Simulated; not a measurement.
# Bi2Na6, PBE0: a self-consistent calculation at fixed positions

Program: an electronic-structure code (development build), plane waves with its own PAW datasets. The cell matches entry 1010291 of the Crystallography Open Database, at 1.034 times its volume per atom.

## Input

Lengths are in Å, energies in eV and positions fractional. Keys for the starting density, mixing and convergence are left out.

```yaml
crystal:
  lattice:
    - [5.508312, 0.0, 0.0]
    - [-2.754156, 4.770341, 0.0]
    - [0.0, 0.0, 9.761885]
  atoms:
    - { symbol: Bi, position: [0.3333, 0.6667, 0.25] }
    - { symbol: Bi, position: [0.6666, 0.3333, 0.75] }
    - { symbol: Na, position: [0.0, 0.0, 0.25] }
    - { symbol: Na, position: [0.0, 0.0, 0.75] }
    - { symbol: Na, position: [0.3333, 0.6667, 0.583] }
    - { symbol: Na, position: [0.6666, 0.3333, 0.083] }
    - { symbol: Na, position: [0.3333, 0.6667, 0.917] }
    - { symbol: Na, position: [0.6667, 0.3334, 0.417] }
kpoints:
  mp_grid: { grid: [3, 3, 1], shift: [0, 0, 0] }
magnetization:
  spin_polarized: false
scf:
  occupations: { method: fermi_dirac, width: 0.0211 }
hamiltonian:
  pseudopotentials: { kind: paw }
  xc: pbe0
basis:
  ecutwfc: 420
```

## Result

The hybrid ran on the mesh above. Its free energy and density were then corrected to a 4×4×2 mesh, by adding the change that a PBE run showed between the two meshes.

- Free energy: -33718.1158 eV per cell, -4214.7645 eV per atom (its zero depends on the PAW datasets)
- Valence electrons: 84
- k-points at the start of the run: 5
- Spin: not polarised

Electrons near each atom are the smooth valence density's integral over a sphere (radii in Å: Bi 1.40, Na 1.40). The spheres may overlap, only waves up to 11 Å⁻¹ are summed, and the values aren't ionic charges.

| Atom | Electrons |
|---|---|
| Bi 1 | 12.92 |
| Bi 2 | 12.92 |
| Na 3 | 8.26 |
| Na 4 | 8.26 |
| Na 5 | 8.21 |
| Na 6 | 8.21 |
| Na 7 | 8.21 |
| Na 8 | 8.21 |

Long-wave Fourier components of the smooth valence density, as its integral over the cell times exp(-iG·r), in electrons:

| h k l | d, Å | Re | Im |
|---|---|---|---|
| 0 0 2 | 4.881 | -23.5 | 0.00 |
| 0 1 0 | 4.770 | -11.6 | 0.00 |
| 1 0 0 | 4.770 | -11.7 | -0.01 |
| 1 -1 0 | 4.770 | -11.7 | -0.01 |
| 0 1 1 | 4.286 | 5.91 | 0.00 |
| 0 1 -1 | 4.286 | -5.90 | 0.00 |
| 1 0 1 | 4.286 | -5.91 | -0.01 |
| 1 0 -1 | 4.286 | 5.90 | 0.00 |
| 1 -1 1 | 4.286 | 5.90 | 0.00 |
| 1 -1 -1 | 4.286 | -5.90 | 0.00 |
| 0 1 2 | 3.412 | -12.0 | 0.00 |
| 0 1 -2 | 3.412 | -12.0 | 0.00 |
| 1 0 2 | 3.412 | -12.0 | 0.01 |
| 1 0 -2 | 3.412 | -12.0 | 0.00 |

This state isn't known to be the ground state.
